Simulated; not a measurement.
# Fe2F6, a composed functional: a self-consistent calculation at fixed positions

Program: an electronic-structure code (development build), plane waves with its own PAW datasets. The cell is strained, with displaced atoms. It was generated, and needn't be a real material.

## Input

Lengths are in Å, energies in eV and positions fractional. Keys for the starting density, mixing and convergence are left out.

```yaml
crystal:
  lattice:
    - [5.237377, 0.081952, 0.233184]
    - [-2.392188, 1.449143, 4.560884]
    - [2.547716, -4.345842, 0.088869]
  atoms:
    - { symbol: Fe, position: [0.012717, 0.005865, 0.994276] }
    - { symbol: Fe, position: [0.493373, 0.489175, 0.512758] }
    - { symbol: F, position: [0.155141, 0.232192, 0.742771] }
    - { symbol: F, position: [0.737455, 0.255661, 0.368973] }
    - { symbol: F, position: [0.364543, 0.259367, 0.149669] }
    - { symbol: F, position: [0.843087, 0.741993, 0.253446] }
    - { symbol: F, position: [0.241438, 0.744367, 0.631388] }
    - { symbol: F, position: [0.647616, 0.748773, 0.871101] }
kpoints:
  mp_grid: { grid: [4, 4, 4], shift: [0.5, 0.5, 0.0] }
magnetization:
  spin_polarized: false
scf:
  occupations: { method: gaussian, width: 0.0357 }
  lower_state_search: "off"
hamiltonian:
  pseudopotentials: { kind: paw }
  xc: { exchange: r2scan, correlation: pbe }
basis:
  ecutwfc: 500
```

## Result

- Free energy: -13826.6275 eV per cell, -1728.3284 eV per atom (its zero depends on the PAW datasets)
- Energy extrapolated to zero smearing: -13826.6191 eV per cell
- Valence electrons: 74
- k-points at the start of the run: 32
- Spin: not polarised

Electrons near each atom are the smooth valence density's integral over a sphere (radii in Å: Fe 1.40, F 0.96). The spheres may overlap, only waves up to 11 Å⁻¹ are summed, and the values aren't ionic charges.

| Atom | Electrons |
|---|---|
| Fe 1 | 15.84 |
| Fe 2 | 15.94 |
| F 3 | 6.75 |
| F 4 | 6.74 |
| F 5 | 6.69 |
| F 6 | 6.70 |
| F 7 | 6.71 |
| F 8 | 6.68 |

Long-wave Fourier components of the smooth valence density, as its integral over the cell times exp(-iG·r), in electrons:

| h k l | d, Å | Re | Im |
|---|---|---|---|
| 0 1 0 | 4.654 | -0.47 | -1.29 |
| 1 0 0 | 4.432 | -1.13 | -1.22 |
| 0 0 1 | 4.171 | -0.84 | 0.95 |
| 1 -1 1 | 4.138 | 1.69 | 2.16 |
| 1 0 1 | 3.861 | 31.6 | 0.99 |
| 0 1 -1 | 3.731 | 30.4 | 0.44 |
| 1 -1 0 | 3.676 | 32.1 | -2.56 |
| 1 1 0 | 2.885 | 15.6 | 0.40 |
| 0 1 1 | 2.718 | 15.9 | 1.59 |
| 1 -2 1 | 2.653 | 14.2 | -1.31 |
| 2 -1 1 | 2.610 | 8.55 | -1.88 |
| 1 0 -1 | 2.585 | 6.55 | -0.35 |
| 1 -1 2 | 2.518 | 6.11 | -0.04 |
| 1 1 1 | 2.439 | -0.66 | -0.98 |

This state isn't known to be the ground state.
